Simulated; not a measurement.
# Fe2LuSi2, PBE: a self-consistent calculation at fixed positions

Program: an electronic-structure code (development build), plane waves with its own PAW datasets. The cell is a known structure type with other elements put in, then strained and with its atoms displaced. It was generated, and needn't be a real material.

## Input

Lengths are in Å, energies in eV and positions fractional. Keys for the starting density, mixing and convergence are left out.

```yaml
crystal:
  lattice:
    - [0.01919, 4.020263, 0.070564]
    - [3.980351, 0.01919, -0.032769]
    - [2.037846, 1.937738, -4.569277]
  atoms:
    - { symbol: Fe, position: [0.778522, 0.214077, 0.509729] }
    - { symbol: Fe, position: [0.253506, 0.758826, 0.50046] }
    - { symbol: Lu, position: [0.037726, 0.025581, 0.991475] }
    - { symbol: Si, position: [0.401134, 0.396762, 0.236288] }
    - { symbol: Si, position: [0.641682, 0.659624, 0.73537] }
kpoints:
  mp_grid: { grid: [5, 5, 4], shift: [0.5, 0.5, 0.0] }
magnetization:
  spin_polarized: false
scf:
  occupations: { method: fermi_dirac }
  lower_state_search: "off"
hamiltonian:
  pseudopotentials: { kind: paw }
  xc: pbe
basis:
  ecutwfc: 420
```

## Result

- Free energy: -24967.6184 eV per cell, -4993.5237 eV per atom (its zero depends on the PAW datasets)
- Energy extrapolated to zero smearing: -24967.5492 eV per cell
- Valence electrons: 65
- k-points at the start of the run: 51
- Spin: not polarised

Electrons near each atom are the smooth valence density's integral over a sphere (radii in Å: Fe 1.40, Lu 1.40, Si 1.40). The spheres may overlap, only waves up to 11 Å⁻¹ are summed, and the values aren't ionic charges.

| Atom | Electrons |
|---|---|
| Fe 1 | 16.23 |
| Fe 2 | 16.16 |
| Lu 3 | 22.90 |
| Si 4 | 3.86 |
| Si 5 | 4.24 |

Long-wave Fourier components of the smooth valence density, as its integral over the cell times exp(-iG·r), in electrons:

| h k l | d, Å | Re | Im |
|---|---|---|---|
| 0 0 1 | 4.585 | -6.79 | 2.01 |
| 1 0 0 | 3.729 | 18.1 | -4.36 |
| 0 1 1 | 3.673 | 13.6 | -1.97 |
| 1 0 1 | 3.633 | 13.6 | -3.02 |
| 0 1 0 | 3.629 | 20.0 | -2.32 |
| 1 1 1 | 2.842 | -4.75 | -5.03 |
| 1 -1 0 | 2.813 | -2.92 | 2.86 |
| 1 0 -1 | 2.476 | 14.2 | -4.43 |
| 0 1 2 | 2.444 | 17.3 | -0.80 |
| 1 -1 -1 | 2.438 | 34.2 | -4.97 |
| 1 1 0 | 2.430 | 33.5 | -6.03 |
| 0 1 -1 | 2.405 | 11.7 | -3.74 |
| 1 1 2 | 2.401 | 33.8 | -5.76 |
| 1 0 2 | 2.392 | 17.9 | -2.31 |

This state isn't known to be the ground state.
